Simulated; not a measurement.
# Sr6Ga2N6, PBE: a self-consistent calculation at fixed positions

Program: an electronic-structure code (development build), plane waves with its own PAW datasets. The cell is disordered. It was generated, and needn't be a real material.

## Input

Lengths are in Å, energies in eV and positions fractional. Keys for the starting density, mixing and convergence are left out.

```yaml
crystal:
  lattice:
    - [6.533506, -0.949416, 0.370427]
    - [-2.211273, 6.872873, 1.169122]
    - [0.736739, 0.135371, 6.851336]
  atoms:
    - { symbol: Sr, position: [0.165637, 0.52237, 0.217183] }
    - { symbol: Sr, position: [0.826211, 0.106656, 0.598916] }
    - { symbol: Sr, position: [0.461273, 0.262295, 0.95767] }
    - { symbol: Sr, position: [0.95198, 0.630921, 0.63033] }
    - { symbol: Sr, position: [0.588246, 0.447259, 0.354702] }
    - { symbol: Sr, position: [0.948999, 0.878892, 0.99119] }
    - { symbol: Ga, position: [0.33521, 0.78743, 0.814622] }
    - { symbol: Ga, position: [0.279749, 0.469038, 0.694757] }
    - { symbol: "N", position: [0.23715, 0.902467, 0.224237] }
    - { symbol: "N", position: [0.636735, 0.004569, 0.986193] }
    - { symbol: "N", position: [0.420025, 0.094189, 0.650551] }
    - { symbol: "N", position: [0.569317, 0.756079, 0.510526] }
    - { symbol: "N", position: [0.873949, 0.87096, 0.367885] }
    - { symbol: "N", position: [0.861346, 0.479346, 0.015686] }
kpoints:
  mp_grid: { grid: [3, 3, 3], shift: [0.5, 0.5, 0.0] }
magnetization:
  spin_polarized: false
scf:
  occupations: { method: fermi_dirac }
  lower_state_search: "off"
hamiltonian:
  pseudopotentials: { kind: paw }
  xc: pbe
basis:
  ecutwfc: 420
```

## Result

- Free energy: -31127.0061 eV per cell, -2223.3576 eV per atom (its zero depends on the PAW datasets)
- Energy extrapolated to zero smearing: -31126.8532 eV per cell
- Valence electrons: 116
- k-points at the start of the run: 14
- Spin: not polarised

Electrons near each atom are the smooth valence density's integral over a sphere (radii in Å: Sr 1.40, Ga 1.40, N 1.02). The spheres may overlap, only waves up to 11 Å⁻¹ are summed, and the values aren't ionic charges.

| Atom | Electrons |
|---|---|
| Sr 1 | 8.16 |
| Sr 2 | 8.16 |
| Sr 3 | 8.21 |
| Sr 4 | 8.18 |
| Sr 5 | 8.17 |
| Sr 6 | 8.18 |
| Ga 7 | 12.04 |
| Ga 8 | 12.11 |
| N 9 | 4.38 |
| N 10 | 4.41 |
| N 11 | 4.54 |
| N 12 | 4.50 |
| N 13 | 4.51 |
| N 14 | 4.59 |

Long-wave Fourier components of the smooth valence density, as the integral over the cell of the density times exp(-iG·r), in electrons:

| h k l | d, Å | Re | Im |
|---|---|---|---|
| 0 0 1 | 6.610 | 0.81 | 16.9 |
| 0 1 0 | 6.432 | -7.06 | 13.5 |
| 1 -1 0 | 5.841 | -6.99 | 0.37 |
| 1 0 0 | 5.803 | -4.63 | -8.71 |
| 0 1 1 | 5.279 | 5.49 | 1.58 |
| 1 0 1 | 5.014 | 10.9 | -13.2 |
| 1 -1 1 | 4.447 | -18.2 | -19.3 |
| 1 -1 -1 | 4.310 | 2.58 | -0.80 |
| 0 1 -1 | 4.144 | 7.55 | -1.71 |
| 1 0 -1 | 3.911 | -10.5 | 2.34 |
| 1 -2 0 | 3.597 | 1.99 | 4.14 |
| 1 1 1 | 3.596 | -4.89 | -0.14 |
| 1 1 0 | 3.571 | 4.27 | 20.1 |
| 1 -2 -1 | 3.322 | 16.6 | 11.1 |

This state isn't known to be the ground state.
